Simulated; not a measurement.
# Cu4Ta2O6, PBE +U: a self-consistent calculation at fixed positions

Program: an electronic-structure code (development build), plane waves with its own PAW datasets. The cell is a known structure type with other elements put in, at an estimated volume. It was generated, and needn't be a real material.

## Input

Lengths are in Å, energies in eV and positions fractional. Keys for the starting density, mixing and convergence are left out.

```yaml
crystal:
  lattice:
    - [0.0, 9.23112307, 0.0]
    - [-2.66479634, 4.61556154, 3.58377788]
    - [2.66479634, 4.61556154, 3.58377788]
  atoms:
    - { symbol: Cu, position: [0.08335, 0.25005, 0.24995], spin: 1.0 }
    - { symbol: Cu, position: [0.58335, 0.75005, 0.74995], spin: -1.0 }
    - { symbol: Cu, position: [0.41665, 0.25005, 0.24995], spin: 1.0 }
    - { symbol: Cu, position: [0.91665, 0.75005, 0.74995], spin: -1.0 }
    - { symbol: Ta, position: [0.0, 0.0, 0.0], spin: 0.0 }
    - { symbol: Ta, position: [0.5, 0.5, 0.5], spin: 0.0 }
    - { symbol: O, position: [0.0, 0.5, 0.5], spin: 0.0 }
    - { symbol: O, position: [0.5, 0.0, 0.0], spin: 0.0 }
    - { symbol: O, position: [0.25, 0.75, 0.25], spin: 0.0 }
    - { symbol: O, position: [0.75, 0.25, 0.75], spin: 0.0 }
    - { symbol: O, position: [0.25, 0.25, 0.75], spin: 0.0 }
    - { symbol: O, position: [0.75, 0.75, 0.25], spin: 0.0 }
kpoints:
  mp_grid: { grid: [3, 4, 4], shift: [0.5, 0.0, 0.0] }
magnetization:
  spin_polarized: true
scf:
  occupations: { method: gaussian, width: 0.082 }
hamiltonian:
  pseudopotentials: { kind: paw }
  xc: pbe
  hubbard:
    projectors: all-electron-ortho-atomic
    sites: [{ species: Cu, l: d, u_eff: 1.65 }]
basis:
  ecutwfc: 420
```

## Result

- Free energy: -49751.0790 eV per cell, -4145.9232 eV per atom (its zero depends on the PAW datasets)
- Energy extrapolated to zero smearing: -49751.0593 eV per cell
- Valence electrons: 138
- k-points at the start of the run: 17
- Spin: collinear
- Total spin moment of the cell: about 0.3 μB

Electrons near each atom are the smooth valence density's integral over a sphere (radii in Å: Cu 1.40, Ta 1.40, O 0.95). The spheres may overlap, only waves up to 11 Å⁻¹ are summed, and the values aren't ionic charges. The spin moments are the program's own, from other spheres that don't overlap.

| Atom | Electrons | Spin moment, μB |
|---|---|---|
| Cu 1 | 18.11 | 0.14 |
| Cu 2 | 18.11 | 0.14 |
| Cu 3 | 18.11 | 0.14 |
| Cu 4 | 18.11 | 0.14 |
| Ta 5 | 10.30 | -0.47 |
| Ta 6 | 10.30 | -0.47 |
| O 7 | 5.39 | 0.22 |
| O 8 | 5.39 | 0.22 |
| O 9 | 5.39 | 0.21 |
| O 10 | 5.39 | 0.21 |
| O 11 | 5.39 | 0.21 |
| O 12 | 5.39 | 0.21 |

Long-wave Fourier components of the smooth valence density, as its integral over the cell times exp(-iG·r), in electrons:

| h k l | d, Å | Re | Im |
|---|---|---|---|
| 1 0 1 | 4.616 | -25.8 | -0.01 |
| 1 1 0 | 4.616 | -25.8 | 0.01 |
| 2 1 1 | 4.616 | -25.8 | 0.00 |
| 0 1 1 | 3.584 | -18.1 | 0.00 |
| 1 0 -1 | 2.831 | 31.4 | -0.01 |
| 1 1 2 | 2.831 | 31.4 | 0.01 |
| 1 -1 0 | 2.831 | 31.4 | 0.01 |
| 1 2 1 | 2.831 | 31.4 | -0.01 |
| 2 0 0 | 2.831 | 31.4 | 0.00 |
| 2 2 2 | 2.831 | 31.4 | 0.00 |
| 0 1 -1 | 2.665 | 58.0 | -0.03 |
| 3 1 2 | 2.665 | 58.1 | 0.02 |
| 3 2 1 | 2.665 | 58.1 | -0.02 |
| 2 0 2 | 2.308 | 4.98 | -0.02 |

This state isn't known to be the ground state.
